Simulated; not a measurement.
# InCs2Cl6, r2SCAN: a self-consistent calculation at fixed positions

Program: an electronic-structure code (development build), plane waves with its own PAW datasets. The cell is a known structure type with other elements put in, then strained and with its atoms displaced. It was generated, and needn't be a real material.

## Input

Lengths are in Å, energies in eV and positions fractional. Keys for the starting density, mixing and convergence are left out.

```yaml
crystal:
  lattice:
    - [-0.145584, 5.331057, 5.232445]
    - [5.065294, 0.061988, 5.024872]
    - [5.173498, 5.231687, -0.046215]
  atoms:
    - { symbol: In, position: [0.981064, 0.019074, 0.001862] }
    - { symbol: Cs, position: [0.252498, 0.248332, 0.259442] }
    - { symbol: Cs, position: [0.743602, 0.758687, 0.745875] }
    - { symbol: Cl, position: [0.76648, 0.239342, 0.238852] }
    - { symbol: Cl, position: [0.232746, 0.756661, 0.236291] }
    - { symbol: Cl, position: [0.224917, 0.760372, 0.76871] }
    - { symbol: Cl, position: [0.766566, 0.239459, 0.760604] }
    - { symbol: Cl, position: [0.231225, 0.224371, 0.768278] }
    - { symbol: Cl, position: [0.770043, 0.760656, 0.241181] }
kpoints:
  mp_grid: { grid: [3, 3, 3], shift: [0.5, 0.5, 0.5] }
magnetization:
  spin_polarized: false
scf:
  occupations: { method: fermi_dirac }
  lower_state_search: "off"
hamiltonian:
  pseudopotentials: { kind: paw }
  xc: r2scan
basis:
  ecutwfc: 500
```

## Result

- Free energy: -23499.2905 eV per cell, -2611.0323 eV per atom (its zero depends on the PAW datasets)
- Energy extrapolated to zero smearing: -23499.1526 eV per cell
- Valence electrons: 73
- k-points at the start of the run: 14
- Spin: not polarised

Electrons near each atom are the smooth valence density's integral over a sphere (radii in Å: In 1.40, Cs 1.40, Cl 1.28). The spheres may overlap, only waves up to 11 Å⁻¹ are summed, and the values aren't ionic charges.

| Atom | Electrons |
|---|---|
| In 1 | 11.61 |
| Cs 2 | 6.68 |
| Cs 3 | 6.68 |
| Cl 4 | 6.24 |
| Cl 5 | 6.17 |
| Cl 6 | 6.16 |
| Cl 7 | 6.23 |
| Cl 8 | 6.23 |
| Cl 9 | 6.21 |

Long-wave Fourier components of the smooth valence density, as its integral over the cell times exp(-iG·r), in electrons:

| h k l | d, Å | Re | Im |
|---|---|---|---|
| 1 0 0 | 6.176 | 14.8 | 1.34 |
| 0 0 1 | 6.022 | 13.3 | -0.17 |
| 1 1 1 | 5.948 | 15.0 | -0.08 |
| 0 1 0 | 5.854 | 13.9 | -1.22 |
| 1 0 1 | 5.248 | 9.81 | 0.70 |
| 0 1 1 | 5.187 | 9.73 | -0.21 |
| 1 1 0 | 5.145 | 9.99 | 0.11 |
| 1 0 -1 | 3.746 | 8.66 | 0.66 |
| 2 1 1 | 3.732 | 8.73 | 0.79 |
| 1 -1 0 | 3.701 | 8.18 | 1.79 |
| 1 1 2 | 3.678 | 8.30 | -0.84 |
| 0 1 -1 | 3.619 | 8.16 | -1.45 |
| 1 2 1 | 3.567 | 8.11 | -1.76 |
| 2 0 1 | 3.203 | 8.62 | 1.74 |

This state isn't known to be the ground state.
